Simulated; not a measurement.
# V4Te4, PBE: a self-consistent calculation at fixed positions

Program: an electronic-structure code (development build), plane waves with its own PAW datasets. The cell is strained, with displaced atoms. It was generated, and needn't be a real material.

## Input

Lengths are in Å, energies in eV and positions fractional. Keys for the starting density, mixing and convergence are left out.

```yaml
crystal:
  lattice:
    - [5.784623, 3.383513, 0.066651]
    - [-1.984259, 3.480597, 0.06861]
    - [1.898659, 3.554293, 6.274869]
  atoms:
    - { symbol: V, position: [0.99458, 0.957834, 0.003176] }
    - { symbol: V, position: [0.492315, 0.484193, 0.994838] }
    - { symbol: V, position: [0.250151, 0.261391, 0.504919] }
    - { symbol: V, position: [0.739566, 0.757896, 0.503146] }
    - { symbol: Te, position: [0.033881, 0.357152, 0.26221] }
    - { symbol: Te, position: [0.535924, 0.860402, 0.238285] }
    - { symbol: Te, position: [0.451424, 0.117918, 0.756923] }
    - { symbol: Te, position: [0.933957, 0.636775, 0.764638] }
kpoints:
  mp_grid: { grid: [3, 5, 3], shift: [0.0, 0.5, 0.5] }
magnetization:
  spin_polarized: false
scf:
  occupations: { method: fermi_dirac }
  lower_state_search: "off"
hamiltonian:
  pseudopotentials: { kind: paw }
  xc: pbe
basis:
  ecutwfc: 420
```

## Result

- Free energy: -39568.9288 eV per cell, -4946.1161 eV per atom (its zero depends on the PAW datasets)
- Energy extrapolated to zero smearing: -39568.6462 eV per cell
- Valence electrons: 116
- k-points at the start of the run: 23
- Spin: not polarised

Electrons near each atom are the smooth valence density's integral over a sphere (radii in Å: V 1.40, Te 1.40). The spheres may overlap, only waves up to 11 Å⁻¹ are summed, and the values aren't ionic charges.

| Atom | Electrons |
|---|---|
| V 1 | 12.13 |
| V 2 | 12.23 |
| V 3 | 12.07 |
| V 4 | 12.11 |
| Te 5 | 14.29 |
| Te 6 | 14.29 |
| Te 7 | 14.32 |
| Te 8 | 14.30 |

Long-wave Fourier components of the smooth valence density, as the integral over the cell of the density times exp(-iG·r), in electrons:

| h k l | d, Å | Re | Im |
|---|---|---|---|
| 0 0 1 | 6.204 | 1.84 | 0.74 |
| 1 0 1 | 5.944 | -1.71 | -0.59 |
| 1 0 0 | 5.848 | -1.24 | 1.38 |
| 0 1 1 | 3.849 | -0.20 | 3.64 |
| 0 1 0 | 3.773 | 0.60 | 2.38 |
| 1 0 2 | 3.550 | -0.07 | 1.79 |
| 1 0 -1 | 3.489 | 0.31 | 1.46 |
| 1 1 1 | 3.454 | 12.9 | 1.32 |
| 1 -1 0 | 3.421 | 18.5 | -1.23 |
| 2 0 1 | 3.350 | 14.7 | -0.01 |
| 0 0 2 | 3.102 | -4.20 | 2.05 |
| 1 1 2 | 3.069 | 30.5 | 6.70 |
| 1 -1 -1 | 3.021 | -34.5 | -6.70 |
| 2 0 2 | 2.972 | -32.1 | -1.00 |

This state isn't known to be the ground state.
